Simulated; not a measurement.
# Mg2Na2Mn2, revPBE: a self-consistent calculation at fixed positions

Program: an electronic-structure code (development build), plane waves with its own PAW datasets. The cell is a known structure type with other elements put in, then strained and with its atoms displaced. It was generated, and needn't be a real material.

## Input

Lengths are in Å, energies in eV and positions fractional. Keys for the starting density, mixing and convergence are left out.

```yaml
crystal:
  lattice:
    - [4.188604, 0.034526, 0.021684]
    - [0.034526, 4.17845, 0.002535]
    - [0.035605, 0.004163, 6.946413]
  atoms:
    - { symbol: Mg, position: [0.971125, 0.992742, 0.994055] }
    - { symbol: Mg, position: [0.524338, 0.492979, 0.005213] }
    - { symbol: Na, position: [0.512561, 0.007061, 0.627172] }
    - { symbol: Na, position: [0.011192, 0.515995, 0.373214] }
    - { symbol: Mn, position: [0.502908, 0.007258, 0.229689] }
    - { symbol: Mn, position: [0.982955, 0.482518, 0.767738] }
kpoints:
  mp_grid: { grid: [4, 4, 3], shift: [0.0, 0.5, 0.0] }
magnetization:
  spin_polarized: false
scf:
  occupations: { method: methfessel_paxton, width: 0.0146 }
  lower_state_search: "off"
hamiltonian:
  pseudopotentials: { kind: paw }
  xc: revpbe
basis:
  ecutwfc: 420
```

## Result

- Free energy: -14624.3714 eV per cell, -2437.3952 eV per atom (its zero depends on the PAW datasets)
- Energy extrapolated to zero smearing: -14624.3712 eV per cell
- Valence electrons: 68
- k-points at the start of the run: 24
- Spin: not polarised

Electrons near each atom are the smooth valence density's integral over a sphere (radii in Å: Mg 1.40, Na 1.40, Mn 1.40). The spheres may overlap, only waves up to 11 Å⁻¹ are summed, and the values aren't ionic charges.

| Atom | Electrons |
|---|---|
| Mg 1 | 9.21 |
| Mg 2 | 9.22 |
| Na 3 | 8.38 |
| Na 4 | 8.38 |
| Mn 5 | 14.21 |
| Mn 6 | 14.21 |

Long-wave Fourier components of the smooth valence density, as its integral over the cell times exp(-iG·r), in electrons:

| h k l | d, Å | Re | Im |
|---|---|---|---|
| 0 0 1 | 6.946 | 10.1 | 0.08 |
| 1 0 0 | 4.188 | -0.10 | 4.36 |
| 0 1 0 | 4.178 | 0.09 | -1.48 |
| 1 0 1 | 3.603 | -2.04 | 15.8 |
| 0 1 1 | 3.582 | 1.63 | -12.4 |
| 0 1 -1 | 3.579 | -1.26 | 11.4 |
| 1 0 -1 | 3.570 | 1.54 | -10.3 |
| 0 0 2 | 3.473 | -7.16 | -0.28 |
| 1 1 0 | 2.982 | -19.6 | 1.19 |
| 1 -1 0 | 2.934 | -19.8 | -0.65 |
| 1 1 1 | 2.749 | 22.7 | -0.50 |
| 1 1 -1 | 2.733 | 16.9 | -0.85 |
| 1 -1 1 | 2.709 | 19.1 | -0.47 |
| 1 -1 -1 | 2.696 | 20.3 | -0.46 |

This state isn't known to be the ground state.
